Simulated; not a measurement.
# NiO3La, r2SCAN: a self-consistent calculation at fixed positions

Program: an electronic-structure code (development build), plane waves with its own PAW datasets. The cell is a known structure type with other elements put in, at an estimated volume. It was generated, and needn't be a real material.

## Input

Lengths are in Å, energies in eV and positions fractional. Keys for the starting density, mixing and convergence are left out.

```yaml
crystal:
  lattice:
    - [3.89684238, 0.0, 0.0]
    - [0.0, 3.89684238, 0.0]
    - [0.0, 0.0, 3.89684238]
  atoms:
    - { symbol: Ni, position: [0.0, 0.0, 0.0], spin: 3.0 }
    - { symbol: O, position: [0.5, 0.0, 0.0] }
    - { symbol: O, position: [0.0, 0.5, 0.0] }
    - { symbol: O, position: [0.0, 0.0, 0.5] }
    - { symbol: La, position: [0.5, 0.5, 0.5] }
kpoints:
  mp_grid: { grid: [5, 5, 5], shift: [0.0, 0.0, 0.0] }
magnetization:
  spin_polarized: true
scf:
  occupations: { method: gaussian, width: 0.0214 }
hamiltonian:
  pseudopotentials: { kind: paw }
  xc: r2scan
basis:
  ecutwfc: 500
```

## Result

- Free energy: -13820.0711 eV per cell, -2764.0142 eV per atom (its zero depends on the PAW datasets)
- Energy extrapolated to zero smearing: -13820.0710 eV per cell
- Valence electrons: 47
- k-points at the start of the run: 10
- Spin: collinear
- Total spin moment of the cell: about 1.0 μB

Electrons near each atom are the smooth valence density's integral over a sphere (radii in Å: Ni 1.38, O 0.95, La 1.40). The spheres may overlap, only waves up to 11 Å⁻¹ are summed, and the values aren't ionic charges. The spin moments are the program's own, from other spheres that don't overlap.

| Atom | Electrons | Spin moment, μB |
|---|---|---|
| Ni 1 | 18.40 | 1.03 |
| O 2 | 5.70 | -0.02 |
| O 3 | 5.70 | -0.02 |
| O 4 | 5.70 | -0.02 |
| La 5 | 8.03 | 0.00 |

Long-wave Fourier components of the smooth valence density, as its integral over the cell times exp(-iG·r), in electrons:

| h k l | d, Å | Re | Im |
|---|---|---|---|
| 0 0 1 | 3.897 | 14.2 | 0.00 |
| 0 1 0 | 3.897 | 14.2 | 0.00 |
| 1 0 0 | 3.897 | 14.2 | 0.00 |
| 0 1 1 | 2.756 | 12.0 | 0.00 |
| 0 1 -1 | 2.756 | 12.0 | 0.00 |
| 1 0 1 | 2.756 | 12.0 | 0.00 |
| 1 0 -1 | 2.756 | 12.0 | 0.00 |
| 1 1 0 | 2.756 | 12.0 | 0.00 |
| 1 -1 0 | 2.756 | 12.0 | 0.00 |
| 1 1 1 | 2.250 | -1.28 | 0.00 |
| 1 1 -1 | 2.250 | -1.28 | 0.00 |
| 1 -1 1 | 2.250 | -1.28 | 0.00 |
| 1 -1 -1 | 2.250 | -1.28 | 0.00 |
| 0 0 2 | 1.948 | 20.2 | 0.00 |

This state isn't known to be the ground state.
